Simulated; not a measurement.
# SrAs4Rh6, PBE with spin-orbit coupling: a self-consistent calculation at fixed positions

Program: an electronic-structure code (development build), plane waves with its own PAW datasets. The cell matches entry 1522256 of the Crystallography Open Database, at 0.997 times its volume per atom.

## Input

Lengths are in Å, energies in eV and positions fractional. Keys for the starting density, mixing and convergence are left out.

```yaml
crystal:
  lattice:
    - [7.207456, 0.0, 0.0]
    - [-3.603728, 6.241843, 0.0]
    - [0.0, 0.0, 3.819532]
  atoms:
    - { symbol: Sr, position: [0.0, 0.0, 0.0] }
    - { symbol: As, position: [0.8095, 0.1905, 0.5] }
    - { symbol: As, position: [0.381, 0.1905, 0.5] }
    - { symbol: As, position: [0.8095, 0.619, 0.5] }
    - { symbol: Rh, position: [0.5347, 0.4653, 0.0] }
    - { symbol: Rh, position: [0.9306, 0.4653, 0.0] }
    - { symbol: Rh, position: [0.5347, 0.0694, 0.0] }
    - { symbol: As, position: [0.3333, 0.6667, 0.0] }
    - { symbol: Rh, position: [0.2022, 0.7978, 0.5] }
    - { symbol: Rh, position: [0.5956, 0.7978, 0.5] }
    - { symbol: Rh, position: [0.2022, 0.4044, 0.5] }
kpoints:
  mp_grid: { grid: [3, 3, 5], shift: [0.0, 0.0, 0.5] }
magnetization:
  noncollinear: true
  spin_orbit: true
scf:
  occupations: { method: cold, width: 0.1407 }
hamiltonian:
  pseudopotentials: { kind: paw_fr }
  xc: pbe
basis:
  ecutwfc: 420
```

## Result

- Free energy: -61404.6672 eV per cell, -5582.2425 eV per atom (its zero depends on the PAW datasets)
- Energy extrapolated to zero smearing: -61404.6646 eV per cell
- Valence electrons: 172
- k-points at the start of the run: 12
- Spin: spinor wavefunctions, with every site's spin moment under 0.01 μB

Electrons near each atom are the smooth valence density's integral over a sphere (radii in Å: Sr 1.40, As 1.40, Rh 1.40). The spheres may overlap, only waves up to 11 Å⁻¹ are summed, and the values aren't ionic charges.

| Atom | Electrons |
|---|---|
| Sr 1 | 8.24 |
| As 2 | 14.43 |
| As 3 | 14.43 |
| As 4 | 14.43 |
| Rh 5 | 16.43 |
| Rh 6 | 16.43 |
| Rh 7 | 16.43 |
| As 8 | 14.68 |
| Rh 9 | 16.51 |
| Rh 10 | 16.51 |
| Rh 11 | 16.51 |

Long-wave Fourier components of the smooth valence density, as its integral over the cell times exp(-iG·r), in electrons:

| h k l | d, Å | Re | Im |
|---|---|---|---|
| 0 1 0 | 6.242 | -18.0 | 3.17 |
| 1 0 0 | 6.242 | -18.0 | -3.17 |
| 1 -1 0 | 6.242 | -18.0 | 3.17 |
| 0 0 1 | 3.820 | -17.0 | 0.00 |
| 1 1 0 | 3.604 | -6.34 | 0.00 |
| 1 -2 0 | 3.604 | -6.34 | 0.01 |
| 2 -1 0 | 3.604 | -6.34 | 0.01 |
| 0 1 1 | 3.258 | -9.50 | -3.59 |
| 0 1 -1 | 3.258 | -9.50 | -3.59 |
| 1 0 1 | 3.258 | -9.50 | 3.59 |
| 1 0 -1 | 3.258 | -9.50 | 3.59 |
| 1 -1 1 | 3.258 | -9.51 | -3.59 |
| 1 -1 -1 | 3.258 | -9.51 | -3.59 |
| 0 2 0 | 3.121 | -1.71 | -9.31 |

This state isn't known to be the ground state.
